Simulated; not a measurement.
# SnNbRh, r2SCAN: a self-consistent calculation at fixed positions

Program: an electronic-structure code (development build), plane waves with its own PAW datasets. The cell is strained, with displaced atoms. It was generated, and needn't be a real material.

## Input

Lengths are in Å, energies in eV and positions fractional. Keys for the starting density, mixing and convergence are left out.

```yaml
crystal:
  lattice:
    - [0.041941, 3.146733, 3.040651]
    - [3.114799, 0.040812, 3.041781]
    - [3.104891, 3.137955, 0.050719]
  atoms:
    - { symbol: Sn, position: [0.231047, 0.237819, 0.326344] }
    - { symbol: Nb, position: [0.980716, 0.951701, 0.008963] }
    - { symbol: Rh, position: [0.456461, 0.450291, 0.560606] }
kpoints:
  mp_grid: { grid: [5, 5, 5], shift: [0.0, 0.0, 0.0] }
magnetization:
  spin_polarized: false
scf:
  occupations: { method: fermi_dirac, width: 0.1408 }
  lower_state_search: "off"
hamiltonian:
  pseudopotentials: { kind: paw }
  xc: r2scan
basis:
  ecutwfc: 500
```

## Result

- Free energy: -17015.5568 eV per cell, -5671.8523 eV per atom (its zero depends on the PAW datasets)
- Energy extrapolated to zero smearing: -17015.4691 eV per cell
- Valence electrons: 44
- k-points at the start of the run: 63
- Spin: not polarised

Electrons near each atom are the smooth valence density's integral over a sphere (radii in Å: Sn 1.40, Nb 1.40, Rh 1.40). The spheres may overlap, only waves up to 11 Å⁻¹ are summed, and the values aren't ionic charges.

| Atom | Electrons |
|---|---|
| Sn 1 | 12.98 |
| Nb 2 | 11.40 |
| Rh 3 | 16.39 |

Long-wave Fourier components of the smooth valence density, as the integral over the cell of the density times exp(-iG·r), in electrons:

| h k l | d, Å | Re | Im |
|---|---|---|---|
| 1 1 1 | 3.602 | -1.84 | 9.44 |
| 0 1 0 | 3.539 | -3.30 | -10.6 |
| 1 0 0 | 3.537 | -2.71 | -11.5 |
| 0 0 1 | 3.522 | -7.66 | -4.08 |
| 1 0 1 | 3.122 | 10.1 | 2.30 |
| 0 1 1 | 3.088 | 9.96 | 4.30 |
| 1 1 0 | 3.015 | 7.04 | 7.16 |
| 1 1 2 | 2.207 | 16.1 | -4.07 |
| 2 1 1 | 2.186 | 16.4 | 4.64 |
| 1 -1 0 | 2.184 | 17.6 | -0.83 |
| 1 2 1 | 2.176 | 15.7 | 5.27 |
| 0 1 -1 | 2.151 | 14.4 | 9.19 |
| 1 0 -1 | 2.139 | 14.6 | 8.40 |
| 2 1 2 | 1.891 | -5.82 | -2.96 |

This state isn't known to be the ground state.
